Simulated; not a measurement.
# Si2Ca2O8Li4, r2SCAN: a self-consistent calculation at fixed positions

Program: an electronic-structure code (development build), plane waves with its own PAW datasets. The cell is a slab in vacuum. It was generated, and needn't be a real material.

## Input

Lengths are in Å, energies in eV and positions fractional. Keys for the starting density, mixing and convergence are left out.

```yaml
crystal:
  lattice:
    - [4.855755, 0.0, 0.0]
    - [0.367916, -4.796309, 0.0]
    - [0.0, 0.0, 22.75186192]
  atoms:
    - { symbol: Si, position: [0.905, 0.092372, 0.37415748] }
    - { symbol: Si, position: [0.410053, 0.586004, 0.53165548] }
    - { symbol: Ca, position: [0.408514, 0.59307, 0.3735958] }
    - { symbol: Ca, position: [0.906562, 0.089726, 0.53124152] }
    - { symbol: O, position: [0.955992, 0.423727, 0.37397369] }
    - { symbol: O, position: [0.444729, 0.914706, 0.53029336] }
    - { symbol: O, position: [0.542146, 0.448707, 0.4707527] }
    - { symbol: O, position: [0.062904, 0.931793, 0.6264042] }
    - { symbol: O, position: [0.579615, 0.047199, 0.37582019] }
    - { symbol: O, position: [0.075358, 0.542792, 0.52909958] }
    - { symbol: O, position: [0.04845, 0.946731, 0.43206978] }
    - { symbol: O, position: [0.554457, 0.437498, 0.58989242] }
    - { symbol: Li, position: [0.905848, 0.588481, 0.45067994] }
    - { symbol: Li, position: [0.412327, 0.089713, 0.61000297] }
    - { symbol: Li, position: [0.407917, 0.081051, 0.45058976] }
    - { symbol: Li, position: [0.910691, 0.584634, 0.6092137] }
kpoints:
  mp_grid: { grid: [4, 4, 1], shift: [0.0, 0.0, 0.0] }
magnetization:
  spin_polarized: false
scf:
  occupations: { method: gaussian, width: 0.2771 }
  lower_state_search: "off"
hamiltonian:
  pseudopotentials: { kind: paw }
  xc: r2scan
efield:
  axis: 3
  dipole_correction: true
  amplitude: 0.288
basis:
  ecutwfc: 500
```

## Result

- Free energy: -10308.3330 eV per cell, -644.2708 eV per atom (its zero depends on the PAW datasets)
- Energy extrapolated to zero smearing: -10308.1781 eV per cell
- Valence electrons: 88
- k-points at the start of the run: 10
- Spin: not polarised

Electrons near each atom are the smooth valence density's integral over a sphere (radii in Å: Si 1.40, Ca 1.40, O 0.95, Li 1.40). The spheres may overlap, only waves up to 11 Å⁻¹ are summed, and the values aren't ionic charges.

| Atom | Electrons |
|---|---|
| Si 1 | 6.22 |
| Si 2 | 7.24 |
| Ca 3 | 8.39 |
| Ca 4 | 8.48 |
| O 5 | 5.82 |
| O 6 | 5.89 |
| O 7 | 5.87 |
| O 8 | 5.47 |
| O 9 | 5.84 |
| O 10 | 5.86 |
| O 11 | 5.85 |
| O 12 | 5.84 |
| Li 13 | 3.76 |
| Li 14 | 3.35 |
| Li 15 | 3.79 |
| Li 16 | 3.33 |

Long-wave Fourier components of the smooth valence density, as its integral over the cell times exp(-iG·r), in electrons:

| h k l | d, Å | Re | Im |
|---|---|---|---|
| 0 0 1 | 22.752 | -74.1 | -7.47 |
| 0 0 2 | 11.376 | 40.4 | 8.55 |
| 0 0 3 | 7.584 | -5.31 | -2.02 |
| 0 0 4 | 5.688 | -14.9 | -7.68 |
| 1 0 0 | 4.841 | 0.03 | -0.52 |
| 0 1 0 | 4.796 | -0.14 | 0.43 |
| 1 0 1 | 4.736 | 1.38 | 3.50 |
| 1 0 -1 | 4.736 | -1.24 | -2.71 |
| 0 1 1 | 4.693 | -1.01 | 2.95 |
| 0 1 -1 | 4.693 | 1.31 | -3.50 |
| 0 0 5 | 4.550 | 15.0 | 14.2 |
| 1 0 2 | 4.455 | -1.62 | -3.86 |
| 1 0 -2 | 4.455 | 1.34 | 3.61 |
| 0 1 2 | 4.420 | 1.16 | -3.83 |

This state isn't known to be the ground state.
